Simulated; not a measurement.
# Co3IrB4, PBE: a self-consistent calculation at fixed positions

Program: an electronic-structure code (development build), plane waves with its own PAW datasets. The cell is a crystal's, with a point defect. It was generated, and needn't be a real material.

## Input

Lengths are in Å, energies in eV and positions fractional. Keys for the starting density, mixing and convergence are left out.

```yaml
crystal:
  lattice:
    - [4.108073, -0.066697, -0.109847]
    - [-0.088575, 5.45024, 0.019808]
    - [-0.0845, 0.011474, 3.119037]
  atoms:
    - { symbol: Co, position: [0.074225, 0.142406, 0.303998] }
    - { symbol: Co, position: [0.888614, 0.811202, 0.762452] }
    - { symbol: Co, position: [0.611108, 0.331366, 0.746785] }
    - { symbol: Ir, position: [0.416016, 0.656134, 0.264287] }
    - { symbol: B, position: [0.609999, 0.029896, 0.228405] }
    - { symbol: B, position: [0.41118, 0.966149, 0.808998] }
    - { symbol: B, position: [0.118652, 0.466761, 0.765207] }
    - { symbol: B, position: [0.871905, 0.518797, 0.273568] }
kpoints:
  mp_grid: { grid: [5, 4, 6], shift: [0.0, 0.5, 0.5] }
magnetization:
  spin_polarized: false
scf:
  occupations: { method: fermi_dirac, width: 0.0107 }
  lower_state_search: "off"
hamiltonian:
  pseudopotentials: { kind: paw }
  xc: pbe
basis:
  ecutwfc: 420
```

## Result

- Free energy: -27938.0196 eV per cell, -3492.2524 eV per atom (its zero depends on the PAW datasets)
- Energy extrapolated to zero smearing: -27938.0191 eV per cell
- Valence electrons: 80
- k-points at the start of the run: 60
- Spin: not polarised

Electrons near each atom are the smooth valence density's integral over a sphere (radii in Å: Co 1.39, Ir 1.40, B 1.15). The spheres may overlap, only waves up to 11 Å⁻¹ are summed, and the values aren't ionic charges.

| Atom | Electrons |
|---|---|
| Co 1 | 17.12 |
| Co 2 | 17.34 |
| Co 3 | 17.44 |
| Ir 4 | 16.64 |
| B 5 | 3.45 |
| B 6 | 3.38 |
| B 7 | 3.22 |
| B 8 | 3.35 |

Long-wave Fourier components of the smooth valence density, as its integral over the cell times exp(-iG·r), in electrons:

| h k l | d, Å | Re | Im |
|---|---|---|---|
| 0 1 0 | 5.448 | -0.06 | 0.53 |
| 1 0 0 | 4.102 | 1.53 | 6.02 |
| 1 -1 0 | 3.329 | 17.3 | -2.58 |
| 1 1 0 | 3.227 | 15.9 | -0.45 |
| 0 0 1 | 3.116 | -3.78 | 3.22 |
| 0 2 0 | 2.724 | -16.5 | -1.22 |
| 0 1 1 | 2.712 | -2.97 | -0.01 |
| 0 1 -1 | 2.698 | 1.20 | 7.09 |
| 1 0 -1 | 2.548 | 18.7 | 4.77 |
| 1 0 1 | 2.419 | -22.8 | -0.54 |
| 1 -1 -1 | 2.330 | -29.5 | -0.01 |
| 1 -2 0 | 2.304 | 16.5 | -1.09 |
| 1 1 -1 | 2.286 | 24.5 | 6.40 |
| 1 2 0 | 2.236 | -19.1 | -10.7 |

This state isn't known to be the ground state.
